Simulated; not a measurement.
# Pt12Sb4, PBE: a self-consistent calculation at fixed positions

Program: an electronic-structure code (development build), plane waves with its own PAW datasets. The cell is a known structure type with other elements put in, then strained and with its atoms displaced. It was generated, and needn't be a real material.

## Input

Lengths are in Å, energies in eV and positions fractional. Keys for the starting density, mixing and convergence are left out.

```yaml
crystal:
  lattice:
    - [6.523084, 0.039421, -0.013758]
    - [0.049152, 8.001609, 0.011908]
    - [-0.011904, 0.008263, 5.546499]
  atoms:
    - { symbol: Pt, position: [0.05327, 0.218982, 0.885121] }
    - { symbol: Pt, position: [0.471856, 0.795383, 0.38427] }
    - { symbol: Pt, position: [0.556108, 0.230258, 0.602094] }
    - { symbol: Pt, position: [0.954209, 0.761638, 0.135683] }
    - { symbol: Sb, position: [0.882698, 0.237353, 0.454649] }
    - { symbol: Sb, position: [0.622676, 0.780045, 0.941456] }
    - { symbol: Sb, position: [0.367248, 0.237447, 0.008611] }
    - { symbol: Sb, position: [0.177953, 0.782673, 0.534616] }
    - { symbol: Pt, position: [0.178746, 0.070801, 0.333734] }
    - { symbol: Pt, position: [0.330376, 0.969419, 0.819629] }
    - { symbol: Pt, position: [0.698661, 0.445864, 0.149703] }
    - { symbol: Pt, position: [0.866381, 0.504665, 0.668639] }
    - { symbol: Pt, position: [0.858422, 0.922213, 0.670166] }
    - { symbol: Pt, position: [0.715837, 0.056127, 0.191096] }
    - { symbol: Pt, position: [0.308341, 0.602658, 0.866871] }
    - { symbol: Pt, position: [0.148214, 0.409169, 0.306062] }
kpoints:
  mp_grid: { grid: [3, 3, 3], shift: [0.5, 0.5, 0.0] }
magnetization:
  spin_polarized: false
scf:
  occupations: { method: fermi_dirac }
  lower_state_search: "off"
hamiltonian:
  pseudopotentials: { kind: paw }
  xc: pbe
basis:
  ecutwfc: 420
```

## Result

- Free energy: -176203.8806 eV per cell, -11012.7425 eV per atom (its zero depends on the PAW datasets)
- Energy extrapolated to zero smearing: -176203.7783 eV per cell
- Valence electrons: 276
- k-points at the start of the run: 14
- Spin: not polarised

Electrons near each atom are the smooth valence density's integral over a sphere (radii in Å: Pt 1.40, Sb 1.40). The spheres may overlap, only waves up to 11 Å⁻¹ are summed, and the values aren't ionic charges.

| Atom | Electrons |
|---|---|
| Pt 1 | 17.36 |
| Pt 2 | 17.36 |
| Pt 3 | 17.12 |
| Pt 4 | 16.98 |
| Sb 5 | 14.26 |
| Sb 6 | 13.66 |
| Sb 7 | 13.98 |
| Sb 8 | 14.27 |
| Pt 9 | 17.25 |
| Pt 10 | 17.39 |
| Pt 11 | 16.80 |
| Pt 12 | 16.90 |
| Pt 13 | 17.12 |
| Pt 14 | 17.16 |
| Pt 15 | 16.96 |
| Pt 16 | 17.10 |

Long-wave Fourier components of the smooth valence density, as its integral over the cell times exp(-iG·r), in electrons:

| h k l | d, Å | Re | Im |
|---|---|---|---|
| 0 1 0 | 8.001 | 20.7 | -6.71 |
| 1 0 0 | 6.523 | 12.2 | -2.58 |
| 0 0 1 | 5.546 | 1.25 | -1.71 |
| 1 1 0 | 5.086 | -4.45 | -14.5 |
| 1 -1 0 | 5.026 | -9.98 | 2.95 |
| 0 1 1 | 4.565 | -16.9 | 5.46 |
| 0 1 -1 | 4.552 | 0.74 | 1.99 |
| 1 0 -1 | 4.234 | -19.3 | 1.97 |
| 1 0 1 | 4.216 | -5.94 | -7.02 |
| 0 2 0 | 4.001 | -19.4 | 9.74 |
| 1 1 -1 | 3.751 | -21.0 | 1.59 |
| 1 1 1 | 3.746 | -17.6 | 7.88 |
| 1 -1 -1 | 3.734 | 21.5 | 7.62 |
| 1 -1 1 | 3.715 | 35.3 | -3.08 |

This state isn't known to be the ground state.
